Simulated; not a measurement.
# PbTiO3, a composed functional: a self-consistent calculation at fixed positions

Program: an electronic-structure code (development build), plane waves with its own PAW datasets. The cell matches entry 2107526 of the Crystallography Open Database, at 0.973 times its volume per atom.

## Input

Lengths are in Å, energies in eV and positions fractional. Keys for the starting density, mixing and convergence are left out.

```yaml
crystal:
  lattice:
    - [3.90745368, 0.0, 0.0]
    - [0.0, 3.90745368, 0.0]
    - [0.0, 0.0, 4.00317069]
  atoms:
    - { symbol: Pb, position: [0.0, 0.0, 0.0] }
    - { symbol: Ti, position: [0.5, 0.5, 0.525] }
    - { symbol: O, position: [0.5, 0.5, 0.072] }
    - { symbol: O, position: [0.5, 0.0, 0.572] }
    - { symbol: O, position: [0.0, 0.5, 0.572] }
kpoints:
  mp_grid: { grid: [5, 5, 5], shift: [0.5, 0.5, 0.0] }
magnetization:
  spin_polarized: false
scf:
  occupations: { method: methfessel_paxton, width: 0.1376 }
  lower_state_search: "off"
hamiltonian:
  pseudopotentials: { kind: paw }
  xc: { exchange: pbe, correlation: lyp }
basis:
  ecutwfc: 420
```

## Result

- Free energy: -16100.1907 eV per cell, -3220.0381 eV per atom (its zero depends on the PAW datasets)
- Energy extrapolated to zero smearing: -16100.1907 eV per cell
- Valence electrons: 44
- k-points at the start of the run: 18
- Spin: not polarised

Electrons near each atom are the smooth valence density's integral over a sphere (radii in Å: Pb 1.40, Ti 1.40, O 0.95). The spheres may overlap, only waves up to 11 Å⁻¹ are summed, and the values aren't ionic charges.

| Atom | Electrons |
|---|---|
| Pb 1 | 11.83 |
| Ti 2 | 12.05 |
| O 3 | 5.73 |
| O 4 | 5.73 |
| O 5 | 5.73 |

Long-wave Fourier components of the smooth valence density, as its integral over the cell times exp(-iG·r), in electrons:

| h k l | d, Å | Re | Im |
|---|---|---|---|
| 0 0 1 | 4.003 | -3.77 | 3.56 |
| 0 1 0 | 3.908 | -4.37 | 0.00 |
| 1 0 0 | 3.908 | -4.37 | 0.00 |
| 0 1 1 | 2.796 | 9.74 | 0.82 |
| 0 1 -1 | 2.796 | 9.74 | -0.82 |
| 1 0 1 | 2.796 | 9.74 | 0.82 |
| 1 0 -1 | 2.796 | 9.74 | -0.82 |
| 1 1 0 | 2.763 | 9.24 | 0.00 |
| 1 -1 0 | 2.763 | 9.24 | 0.00 |
| 1 1 1 | 2.274 | 9.46 | -3.87 |
| 1 1 -1 | 2.274 | 9.46 | 3.87 |
| 1 -1 1 | 2.274 | 9.46 | -3.87 |
| 1 -1 -1 | 2.274 | 9.46 | 3.87 |
| 0 0 2 | 2.002 | 14.5 | -8.74 |

This state isn't known to be the ground state.
